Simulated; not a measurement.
# O9Gd3, PBE: a self-consistent calculation at fixed positions

Program: an electronic-structure code (development build), plane waves with its own PAW datasets. The system is an isolated atom, molecule or cluster in a periodic box.

## Input

Lengths are in Å, energies in eV and positions fractional. Keys for the starting density, mixing and convergence are left out.

```yaml
crystal:
  lattice:
    - [13.892211, 0.0, 0.0]
    - [0.0, 13.823607, 0.0]
    - [0.0, 0.0, 11.97723]
  atoms:
    - { symbol: O, position: [0.564974797, 0.524727544, 0.493291671] }
    - { symbol: Gd, position: [0.421456585, 0.58437506, 0.5234715] }
    - { symbol: O, position: [0.501838679, 0.722926522, 0.508400856] }
    - { symbol: O, position: [0.275705211, 0.530864274, 0.557961954] }
    - { symbol: Gd, position: [0.576200919, 0.420856666, 0.655094548] }
    - { symbol: O, position: [0.436768817, 0.480929836, 0.680213632] }
    - { symbol: O, position: [0.724294789, 0.468328313, 0.620937299] }
    - { symbol: O, position: [0.494545479, 0.288941208, 0.676753682] }
    - { symbol: Gd, position: [0.533955805, 0.41808506, 0.348565988] }
    - { symbol: O, position: [0.680873357, 0.460131392, 0.319786368] }
    - { symbol: O, position: [0.387795933, 0.475288983, 0.385067499] }
    - { symbol: O, position: [0.449931157, 0.277073478, 0.374426789] }
kpoints:
  mp_grid: { grid: [1, 1, 1], shift: [0.0, 0.0, 0.0] }
magnetization:
  spin_polarized: false
scf:
  occupations: { method: fermi_dirac }
  lower_state_search: "off"
hamiltonian:
  pseudopotentials: { kind: paw }
  xc: pbe
basis:
  ecutwfc: 420
```

## Result

- Free energy: -33067.4284 eV per cell, -2755.6190 eV per atom (its zero depends on the PAW datasets)
- Energy extrapolated to zero smearing: -33066.4263 eV per cell
- Valence electrons: 108
- k-points at the start of the run: 1
- Spin: not polarised

Electrons near each atom are the smooth valence density's integral over a sphere (radii in Å: O 0.95, Gd 1.40). The spheres may overlap, only waves up to 11 Å⁻¹ are summed, and the values aren't ionic charges.

| Atom | Electrons |
|---|---|
| O 1 | 5.51 |
| Gd 2 | 15.96 |
| O 3 | 5.28 |
| O 4 | 5.26 |
| Gd 5 | 15.98 |
| O 6 | 5.43 |
| O 7 | 5.29 |
| O 8 | 5.30 |
| Gd 9 | 15.92 |
| O 10 | 5.31 |
| O 11 | 5.41 |
| O 12 | 5.26 |

Long-wave Fourier components of the smooth valence density, as its integral over the cell times exp(-iG·r), in electrons:

| h k l | d, Å | Re | Im |
|---|---|---|---|
| 1 0 0 | 13.892 | -84.6 | 2.90 |
| 0 1 0 | 13.824 | -83.6 | -16.0 |
| 0 0 1 | 11.977 | -74.7 | 6.21 |
| 1 1 0 | 9.799 | 71.5 | 10.1 |
| 1 -1 0 | 9.799 | 53.0 | -18.2 |
| 1 0 1 | 9.071 | 57.4 | -0.17 |
| 1 0 -1 | 9.071 | 58.9 | 6.36 |
| 0 1 1 | 9.052 | 56.2 | -2.83 |
| 0 1 -1 | 9.052 | 59.0 | 7.34 |
| 1 1 1 | 7.584 | -48.3 | 1.75 |
| 1 1 -1 | 7.584 | -49.7 | -9.30 |
| 1 -1 1 | 7.584 | -37.3 | -0.75 |
| 1 -1 -1 | 7.584 | -34.4 | 1.38 |
| 2 0 0 | 6.946 | 42.0 | -1.05 |

This state isn't known to be the ground state.
